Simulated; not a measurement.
# As4Se, PBE0: a self-consistent calculation at fixed positions

Program: an electronic-structure code (development build), plane waves with its own PAW datasets. The cell is a known structure type with other elements put in, at an estimated volume. It was generated, and needn't be a real material.

## Input

Lengths are in Å, energies in eV and positions fractional. Keys for the starting density, mixing and convergence are left out.

```yaml
crystal:
  lattice:
    - [0.0, 4.654063, 4.654063]
    - [4.654063, 0.0, 4.654063]
    - [4.654063, 4.654063, 0.0]
  atoms:
    - { symbol: As, position: [0.12, 0.12, 0.12] }
    - { symbol: As, position: [0.64, 0.12, 0.12] }
    - { symbol: As, position: [0.12, 0.12, 0.64] }
    - { symbol: As, position: [0.12, 0.64, 0.12] }
    - { symbol: Se, position: [0.0, 0.0, 0.0] }
kpoints:
  mp_grid: { grid: [2, 2, 2], shift: [0, 0, 0] }
magnetization:
  spin_polarized: false
scf:
  occupations: { method: fermi_dirac }
hamiltonian:
  pseudopotentials: { kind: paw }
  xc: pbe0
basis:
  ecutwfc: 420
```

## Result

The hybrid ran on the mesh above. Its free energy and density were then corrected to a 4×4×4 mesh, by adding the change that a PBE run showed between the two meshes.

- Free energy: -24884.4535 eV per cell, -4976.8907 eV per atom (its zero depends on the PAW datasets)
- Valence electrons: 76
- k-points at the start of the run: 3
- Spin: not polarised

Electrons near each atom are the smooth valence density's integral over a sphere (radii in Å: As 1.40, Se 1.40). The spheres may overlap, only waves up to 11 Å⁻¹ are summed, and the values aren't ionic charges.

| Atom | Electrons |
|---|---|
| As 1 | 14.41 |
| As 2 | 14.41 |
| As 3 | 14.41 |
| As 4 | 14.41 |
| Se 5 | 17.73 |

Long-wave Fourier components of the smooth valence density, as its integral over the cell times exp(-iG·r), in electrons:

| h k l | d, Å | Re | Im |
|---|---|---|---|
| 0 0 1 | 5.374 | 33.9 | -16.5 |
| 0 1 0 | 5.374 | 33.9 | -16.5 |
| 1 0 0 | 5.374 | 33.9 | -16.5 |
| 1 1 1 | 5.374 | 33.9 | 16.5 |
| 0 1 1 | 4.654 | 16.5 | 0.00 |
| 1 0 1 | 4.654 | 16.5 | 0.00 |
| 1 1 0 | 4.654 | 16.5 | 0.00 |
| 1 2 1 | 3.291 | 11.6 | 0.00 |
| 2 1 1 | 3.291 | 11.6 | 0.00 |
| 0 1 -1 | 3.291 | 11.6 | 0.00 |
| 1 0 -1 | 3.291 | 11.6 | 0.00 |
| 1 1 2 | 3.291 | 11.6 | 0.00 |
| 1 -1 0 | 3.291 | 11.6 | 0.00 |
| 0 1 2 | 2.807 | -2.51 | -13.8 |

This state isn't known to be the ground state.
